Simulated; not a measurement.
# Yb3Pd3Cu3, r2SCAN: a self-consistent calculation at fixed positions

Program: an electronic-structure code (development build), plane waves with its own PAW datasets. The cell is a known structure type with other elements put in, at an estimated volume. It was generated, and needn't be a real material.

## Input

Lengths are in Å, energies in eV and positions fractional. Keys for the starting density, mixing and convergence are left out.

```yaml
crystal:
  lattice:
    - [3.556703, 6.160391, 0.0]
    - [-3.556703, 6.160391, 0.0]
    - [0.0, 0.0, 3.593104]
  atoms:
    - { symbol: Yb, position: [0.585, 0.415, 0.5] }
    - { symbol: Yb, position: [0.415, 0.0, 0.5] }
    - { symbol: Yb, position: [0.0, 0.585, 0.5] }
    - { symbol: Pd, position: [0.0, 0.0, 0.5] }
    - { symbol: Pd, position: [0.3333, 0.3334, 0.0] }
    - { symbol: Pd, position: [0.6667, 0.6666, 0.0] }
    - { symbol: Cu, position: [0.245, 0.755, 0.0] }
    - { symbol: Cu, position: [0.755, 0.0, 0.0] }
    - { symbol: Cu, position: [0.0, 0.245, 0.0] }
kpoints:
  mp_grid: { grid: [3, 3, 5], shift: [0.0, 0.0, 0.0] }
magnetization:
  spin_polarized: false
scf:
  occupations: { method: fermi_dirac }
  lower_state_search: standard
hamiltonian:
  pseudopotentials: { kind: paw }
  xc: r2scan
basis:
  ecutwfc: 500
```

## Result

- Free energy: -82272.7952 eV per cell, -9141.4217 eV per atom (its zero depends on the PAW datasets)
- Energy extrapolated to zero smearing: -82272.5594 eV per cell
- Valence electrons: 183
- k-points at the start of the run: 12
- Spin: not polarised

Electrons near each atom are the smooth valence density's integral over a sphere (radii in Å: Yb 1.40, Pd 1.40, Cu 1.40). The spheres may overlap, only waves up to 11 Å⁻¹ are summed, and the values aren't ionic charges.

| Atom | Electrons |
|---|---|
| Yb 1 | 22.19 |
| Yb 2 | 22.19 |
| Yb 3 | 22.19 |
| Pd 4 | 17.56 |
| Pd 5 | 17.52 |
| Pd 6 | 17.52 |
| Cu 7 | 18.63 |
| Cu 8 | 18.63 |
| Cu 9 | 18.63 |

Long-wave Fourier components of the smooth valence density, as its integral over the cell times exp(-iG·r), in electrons:

| h k l | d, Å | Re | Im |
|---|---|---|---|
| 1 1 0 | 6.160 | 3.32 | 0.00 |
| 1 0 0 | 6.160 | 3.32 | 0.00 |
| 0 1 0 | 6.160 | 3.30 | 0.00 |
| 0 0 1 | 3.593 | 6.17 | 0.00 |
| 2 1 0 | 3.557 | 2.51 | 3.75 |
| 1 2 0 | 3.557 | 2.51 | -3.75 |
| 1 -1 0 | 3.557 | 2.51 | -3.75 |
| 1 1 1 | 3.104 | 3.79 | 0.00 |
| 1 1 -1 | 3.104 | 3.79 | 0.00 |
| 1 0 1 | 3.104 | 3.79 | 0.00 |
| 1 0 -1 | 3.104 | 3.79 | 0.00 |
| 0 1 1 | 3.104 | 3.78 | 0.00 |
| 0 1 -1 | 3.104 | 3.78 | 0.00 |
| 2 2 0 | 3.080 | 18.1 | 0.00 |

This state isn't known to be the ground state.
